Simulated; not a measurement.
# Gd2Se2C2, PBE with spin-orbit coupling: a self-consistent calculation at fixed positions

Program: an electronic-structure code (development build), plane waves with its own PAW datasets. The cell is a known structure type with other elements put in, at an estimated volume. It was generated, and needn't be a real material.

## Input

Lengths are in Å, energies in eV and positions fractional. Keys for the starting density, mixing and convergence are left out.

```yaml
crystal:
  lattice:
    - [3.993938, 0.0, 0.0]
    - [0.0, 3.993938, 0.0]
    - [0.0, 0.0, 6.978457]
  atoms:
    - { symbol: Gd, position: [0.25, 0.25, 0.18955], spin: 7, spin_axis: [0.0, 0.0, 1.0] }
    - { symbol: Gd, position: [0.75, 0.75, 0.81045], spin: 7, spin_axis: [0.0, 0.0, 1.0] }
    - { symbol: Se, position: [0.25, 0.25, 0.6367] }
    - { symbol: Se, position: [0.75, 0.75, 0.3633] }
    - { symbol: C, position: [0.75, 0.25, 0.0] }
    - { symbol: C, position: [0.25, 0.75, 0.0] }
kpoints:
  mp_grid: { grid: [5, 5, 3], shift: [0.0, 0.0, 0.0] }
magnetization:
  noncollinear: true
  spin_orbit: true
scf:
  occupations: { method: fermi_dirac, width: 0.0426 }
hamiltonian:
  pseudopotentials: { kind: paw_fr }
  xc: pbe
basis:
  ecutwfc: 420
```

## Result

- Free energy: -30124.4505 eV per cell, -5020.7418 eV per atom (its zero depends on the PAW datasets)
- Energy extrapolated to zero smearing: -30124.4390 eV per cell
- Valence electrons: 76
- k-points at the start of the run: 12
- Spin: spinor wavefunctions
- Total spin moment of the cell: about (0.0, 0.0, 12.7) μB

Electrons near each atom are the smooth valence density's integral over a sphere (radii in Å: Gd 1.40, Se 1.40, C 1.06). The spheres may overlap, only waves up to 11 Å⁻¹ are summed, and the values aren't ionic charges. The spin moments are the program's own, under a smooth weight round each atom that overlaps its neighbours', so an atom can show some of a neighbour's spin and they needn't add up to the total.

| Atom | Electrons | Spin moment (x, y, z), μB |
|---|---|---|
| Gd 1 | 15.90 | 0.00, 0.00, 6.47 |
| Gd 2 | 15.90 | 0.00, 0.00, 6.47 |
| Se 3 | 14.87 | 0.00, 0.00, -0.06 |
| Se 4 | 14.87 | 0.00, 0.00, -0.06 |
| C 5 | 3.47 | 0.00, 0.00, -0.19 |
| C 6 | 3.47 | 0.00, 0.00, -0.19 |

Long-wave Fourier components of the smooth valence density, as its integral over the cell times exp(-iG·r), in electrons:

| h k l | d, Å | Re | Im |
|---|---|---|---|
| 0 0 1 | 6.979 | -0.18 | 0.00 |
| 0 0 2 | 3.489 | -15.1 | 0.00 |
| 0 1 1 | 3.466 | -3.71 | 0.00 |
| 0 1 -1 | 3.466 | 3.71 | 0.00 |
| 1 0 1 | 3.466 | -3.71 | 0.00 |
| 1 0 -1 | 3.466 | 3.71 | 0.00 |
| 1 1 0 | 2.824 | -36.2 | 0.00 |
| 1 -1 0 | 2.824 | 36.2 | 0.00 |
| 0 1 2 | 2.628 | -32.3 | 0.00 |
| 0 1 -2 | 2.628 | 32.3 | 0.00 |
| 1 0 2 | 2.628 | -32.3 | 0.00 |
| 1 0 -2 | 2.628 | 32.3 | 0.00 |
| 1 1 1 | 2.618 | 9.95 | 0.00 |
| 1 1 -1 | 2.618 | 9.95 | 0.00 |

This state isn't known to be the ground state.
